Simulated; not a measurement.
# Cu2Ir4S8, PBE: a self-consistent calculation at fixed positions

Program: an electronic-structure code (development build), plane waves with its own PAW datasets. The cell is strained, with displaced atoms. It was generated, and needn't be a real material.

## Input

Lengths are in Å, energies in eV and positions fractional. Keys for the starting density, mixing and convergence are left out.

```yaml
crystal:
  lattice:
    - [0.038637, 4.972758, 4.933498]
    - [4.916718, 0.022214, 4.949921]
    - [4.92539, 4.997853, 0.013542]
  atoms:
    - { symbol: Cu, position: [0.992737, 0.000611, 0.00392] }
    - { symbol: Cu, position: [0.248787, 0.243566, 0.251345] }
    - { symbol: Ir, position: [0.611258, 0.629744, 0.632842] }
    - { symbol: Ir, position: [0.126185, 0.618587, 0.641781] }
    - { symbol: Ir, position: [0.635944, 0.633022, 0.101339] }
    - { symbol: Ir, position: [0.618945, 0.122252, 0.629766] }
    - { symbol: S, position: [0.398491, 0.379535, 0.389935] }
    - { symbol: S, position: [0.395744, 0.861726, 0.875288] }
    - { symbol: S, position: [0.381734, 0.371485, 0.857626] }
    - { symbol: S, position: [0.856739, 0.41011, 0.870904] }
    - { symbol: S, position: [0.840489, 0.364846, 0.395419] }
    - { symbol: S, position: [0.859778, 0.853355, 0.874687] }
    - { symbol: S, position: [0.40385, 0.839676, 0.376333] }
    - { symbol: S, position: [0.872328, 0.874366, 0.381544] }
kpoints:
  mp_grid: { grid: [3, 3, 3], shift: [0.0, 0.0, 0.0] }
magnetization:
  spin_polarized: false
scf:
  occupations: { method: tetrahedron }
  lower_state_search: "off"
hamiltonian:
  pseudopotentials: { kind: paw }
  xc: pbe
basis:
  ecutwfc: 420
```

## Result

- Free energy: -68212.4103 eV per cell, -4872.3150 eV per atom (its zero depends on the PAW datasets)
- Valence electrons: 154
- k-points at the start of the run: 14
- Spin: not polarised

Electrons near each atom are the smooth valence density's integral over a sphere (radii in Å: Cu 1.40, Ir 1.40, S 1.32). The spheres may overlap, only waves up to 11 Å⁻¹ are summed, and the values aren't ionic charges.

| Atom | Electrons |
|---|---|
| Cu 1 | 18.84 |
| Cu 2 | 18.70 |
| Ir 3 | 16.18 |
| Ir 4 | 16.17 |
| Ir 5 | 16.46 |
| Ir 6 | 16.33 |
| S 7 | 5.55 |
| S 8 | 5.64 |
| S 9 | 5.61 |
| S 10 | 5.68 |
| S 11 | 5.52 |
| S 12 | 5.76 |
| S 13 | 5.57 |
| S 14 | 5.48 |

Long-wave Fourier components of the smooth valence density, as its integral over the cell times exp(-iG·r), in electrons:

| h k l | d, Å | Re | Im |
|---|---|---|---|
| 1 1 1 | 5.729 | -6.98 | -5.52 |
| 0 0 1 | 5.708 | -1.19 | 7.36 |
| 0 1 0 | 5.695 | -3.73 | 5.48 |
| 1 0 0 | 5.669 | -6.55 | 6.19 |
| 1 0 1 | 4.974 | 1.90 | 0.02 |
| 1 1 0 | 4.935 | -1.59 | 0.03 |
| 0 1 1 | 4.902 | -2.80 | -0.93 |
| 1 1 2 | 3.508 | 31.3 | -3.48 |
| 0 1 -1 | 3.504 | 31.2 | 6.42 |
| 2 1 1 | 3.502 | 31.6 | 1.26 |
| 1 2 1 | 3.488 | 31.4 | 1.66 |
| 1 -1 0 | 3.475 | 31.3 | 1.37 |
| 1 0 -1 | 3.467 | 31.2 | 4.45 |
| 2 1 2 | 3.002 | 28.3 | -28.5 |

This state isn't known to be the ground state.
